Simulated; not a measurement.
# Sr5SCoO2, RPBE: a self-consistent calculation at fixed positions

Program: an electronic-structure code (development build), plane waves with its own PAW datasets. The cell is a known structure type with other elements put in, then strained and with its atoms displaced. It was generated, and needn't be a real material.

## Input

Lengths are in Å, energies in eV and positions fractional. Keys for the starting density, mixing and convergence are left out.

```yaml
crystal:
  lattice:
    - [4.94045, -0.029388, -0.00195]
    - [-0.029388, 5.151966, -0.051344]
    - [-0.003417, -0.089958, 8.747743]
  atoms:
    - { symbol: Sr, position: [0.035539, 0.022901, 0.505442] }
    - { symbol: S, position: [0.508547, 0.505811, 0.508263] }
    - { symbol: Sr, position: [0.988129, 0.494591, 0.248359] }
    - { symbol: Sr, position: [0.542795, 0.994242, 0.260868] }
    - { symbol: Sr, position: [0.004493, 0.489287, 0.720221] }
    - { symbol: Sr, position: [0.532206, 0.028379, 0.758281] }
    - { symbol: Co, position: [0.020986, 0.970172, 0.987509] }
    - { symbol: O, position: [0.943175, 0.013487, 0.223986] }
    - { symbol: O, position: [0.014793, 0.98094, 0.791092] }
kpoints:
  mp_grid: { grid: [4, 4, 2], shift: [0.5, 0.5, 0.5] }
magnetization:
  spin_polarized: false
scf:
  occupations: { method: fermi_dirac }
  lower_state_search: "off"
hamiltonian:
  pseudopotentials: { kind: paw }
  xc: rpbe
basis:
  ecutwfc: 420
```

## Result

- Free energy: -24931.8217 eV per cell, -2770.2024 eV per atom (its zero depends on the PAW datasets)
- Energy extrapolated to zero smearing: -24931.7138 eV per cell
- Valence electrons: 85
- k-points at the start of the run: 16
- Spin: not polarised

Electrons near each atom are the smooth valence density's integral over a sphere (radii in Å: Sr 1.40, S 1.32, Co 1.39, O 0.95). The spheres may overlap, only waves up to 11 Å⁻¹ are summed, and the values aren't ionic charges.

| Atom | Electrons |
|---|---|
| Sr 1 | 8.27 |
| S 2 | 5.22 |
| Sr 3 | 8.09 |
| Sr 4 | 8.39 |
| Sr 5 | 8.15 |
| Sr 6 | 8.17 |
| Co 7 | 16.99 |
| O 8 | 5.73 |
| O 9 | 5.75 |

Long-wave Fourier components of the smooth valence density, as its integral over the cell times exp(-iG·r), in electrons:

| h k l | d, Å | Re | Im |
|---|---|---|---|
| 0 0 1 | 8.746 | 2.80 | 1.60 |
| 0 1 0 | 5.151 | 28.4 | 0.41 |
| 1 0 0 | 4.940 | 28.2 | 1.77 |
| 0 1 -1 | 4.478 | 14.9 | 2.65 |
| 0 1 1 | 4.400 | 15.5 | 4.65 |
| 0 0 2 | 4.373 | -9.80 | 1.31 |
| 1 0 -1 | 4.303 | 9.57 | -1.72 |
| 1 0 1 | 4.300 | 16.8 | 0.60 |
| 1 -1 0 | 3.586 | 9.19 | -1.54 |
| 1 1 0 | 3.545 | 10.3 | 2.48 |
| 0 1 -2 | 3.368 | 6.74 | -3.16 |
| 1 -1 1 | 3.334 | 11.3 | -2.37 |
| 1 -1 -1 | 3.303 | 3.15 | -5.21 |
| 1 1 -1 | 3.302 | 8.18 | 1.42 |

This state isn't known to be the ground state.
